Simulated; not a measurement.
# C2AuRb2, B3LYP: a self-consistent calculation at fixed positions

Program: an electronic-structure code (development build), plane waves with its own PAW datasets. The cell is a known structure type with other elements put in, then strained and with its atoms displaced. It was generated, and needn't be a real material.

## Input

Lengths are in Å, energies in eV and positions fractional. Keys for the starting density, mixing and convergence are left out.

```yaml
crystal:
  lattice:
    - [5.449254, -0.113564, -0.166146]
    - [-2.822976, 4.885488, 0.199488]
    - [-0.161681, 0.130811, 5.459707]
  atoms:
    - { symbol: C, position: [0.983793, 0.003251, 0.399656] }
    - { symbol: C, position: [0.01445, 0.997823, 0.610447] }
    - { symbol: Au, position: [0.976219, 0.982187, 0.995634] }
    - { symbol: Rb, position: [0.331334, 0.66381, 0.289382] }
    - { symbol: Rb, position: [0.650754, 0.340357, 0.730544] }
kpoints:
  mp_grid: { grid: [2, 2, 2], shift: [0, 0, 0] }
magnetization:
  spin_polarized: false
scf:
  occupations: { method: gaussian, width: 0.0194 }
hamiltonian:
  pseudopotentials: { kind: paw }
  xc: b3lyp
basis:
  ecutwfc: 420
```

## Result

The hybrid ran on the mesh above. Its free energy and density were then corrected to a 4×4×4 mesh, by adding the change that a BLYP run showed between the two meshes.

- Free energy: -20224.7873 eV per cell, -4044.9575 eV per atom (its zero depends on the PAW datasets)
- Valence electrons: 45
- k-points at the start of the run: 8
- Spin: not polarised

Electrons near each atom are the smooth valence density's integral over a sphere (radii in Å: C 1.06, Au 1.40, Rb 1.40). The spheres may overlap, only waves up to 11 Å⁻¹ are summed, and the values aren't ionic charges.

| Atom | Electrons |
|---|---|
| C 1 | 4.48 |
| C 2 | 4.52 |
| Au 3 | 17.88 |
| Rb 4 | 7.46 |
| Rb 5 | 7.47 |

Long-wave Fourier components of the smooth valence density, as its integral over the cell times exp(-iG·r), in electrons:

| h k l | d, Å | Re | Im |
|---|---|---|---|
| 0 0 1 | 5.448 | 8.45 | 0.78 |
| 0 1 0 | 4.822 | 15.5 | 1.82 |
| 1 -1 0 | 4.819 | 16.8 | 0.27 |
| 1 0 0 | 4.660 | 15.1 | 1.95 |
| 1 -1 -1 | 3.752 | 0.41 | -1.17 |
| 0 1 1 | 3.696 | 18.6 | 1.34 |
| 1 0 -1 | 3.591 | 17.9 | 2.60 |
| 0 1 -1 | 3.531 | 1.48 | 0.64 |
| 1 0 1 | 3.493 | 1.71 | 2.47 |
| 1 -1 1 | 3.482 | 18.7 | 1.01 |
| 1 -2 0 | 2.816 | 22.8 | -0.14 |
| 0 0 2 | 2.724 | 5.11 | 1.38 |
| 1 1 0 | 2.721 | 21.6 | 3.05 |
| 2 -1 0 | 2.719 | 21.6 | 2.92 |

This state isn't known to be the ground state.
